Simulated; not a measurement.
# V2O8In, r2SCAN: a self-consistent calculation at fixed positions

Program: an electronic-structure code (development build), plane waves with its own PAW datasets. The cell is a known structure type with other elements put in, at an estimated volume. It was generated, and needn't be a real material.

## Input

Lengths are in Å, energies in eV and positions fractional. Keys for the starting density, mixing and convergence are left out.

```yaml
crystal:
  lattice:
    - [0.0, 3.731562, 0.0]
    - [9.998937, -1.865781, 0.0]
    - [0.0, 0.0, -4.257279]
  atoms:
    - { symbol: V, position: [0.1866, 0.3732, 0.0246] }
    - { symbol: V, position: [0.8134, 0.6268, 0.0246] }
    - { symbol: O, position: [0.189, 0.378, 0.4823] }
    - { symbol: O, position: [0.811, 0.622, 0.4823] }
    - { symbol: O, position: [0.0961, 0.1922, 0.9064] }
    - { symbol: O, position: [0.9039, 0.8078, 0.9064] }
    - { symbol: In, position: [0.0, 0.0, 0.0284] }
    - { symbol: O, position: [0.7018, 0.4036, 0.8885] }
    - { symbol: O, position: [0.2982, 0.5964, 0.8885] }
    - { symbol: O, position: [0.0, 0.0, 0.4446] }
    - { symbol: O, position: [0.5, 0.0, 0.0704] }
kpoints:
  mp_grid: { grid: [5, 2, 4], shift: [0.0, 0.0, 0.0] }
magnetization:
  spin_polarized: false
scf:
  occupations: { method: fermi_dirac }
  lower_state_search: "off"
hamiltonian:
  pseudopotentials: { kind: paw }
  xc: r2scan
basis:
  ecutwfc: 500
```

## Result

- Free energy: -15982.9994 eV per cell, -1452.9999 eV per atom (its zero depends on the PAW datasets)
- Energy extrapolated to zero smearing: -15982.8463 eV per cell
- Valence electrons: 87
- k-points at the start of the run: 18
- Spin: not polarised

Electrons near each atom are the smooth valence density's integral over a sphere (radii in Å: V 1.40, O 0.95, In 1.40). The spheres may overlap, only waves up to 11 Å⁻¹ are summed, and the values aren't ionic charges.

| Atom | Electrons |
|---|---|
| V 1 | 12.51 |
| V 2 | 12.51 |
| O 3 | 5.42 |
| O 4 | 5.42 |
| O 5 | 5.57 |
| O 6 | 5.57 |
| In 7 | 12.86 |
| O 8 | 5.59 |
| O 9 | 5.59 |
| O 10 | 5.54 |
| O 11 | 5.68 |

Long-wave Fourier components of the smooth valence density, as its integral over the cell times exp(-iG·r), in electrons:

| h k l | d, Å | Re | Im |
|---|---|---|---|
| 0 1 0 | 9.999 | -7.12 | 0.00 |
| 0 2 0 | 5.000 | 16.5 | 0.00 |
| 0 0 1 | 4.257 | 34.6 | 2.59 |
| 0 1 1 | 3.917 | -0.48 | -6.01 |
| 0 1 -1 | 3.917 | -0.48 | 6.01 |
| 1 0 0 | 3.668 | 24.4 | 0.00 |
| 1 -1 0 | 3.668 | 24.4 | 0.00 |
| 0 3 0 | 3.333 | 30.2 | 0.00 |
| 1 1 0 | 3.256 | -11.2 | 0.00 |
| 1 -2 0 | 3.256 | -11.2 | 0.00 |
| 0 2 1 | 3.241 | 3.62 | -6.75 |
| 0 2 -1 | 3.241 | 3.62 | 6.75 |
| 1 0 1 | 2.779 | 5.71 | 0.02 |
| 1 0 -1 | 2.779 | 5.71 | -0.02 |

This state isn't known to be the ground state.
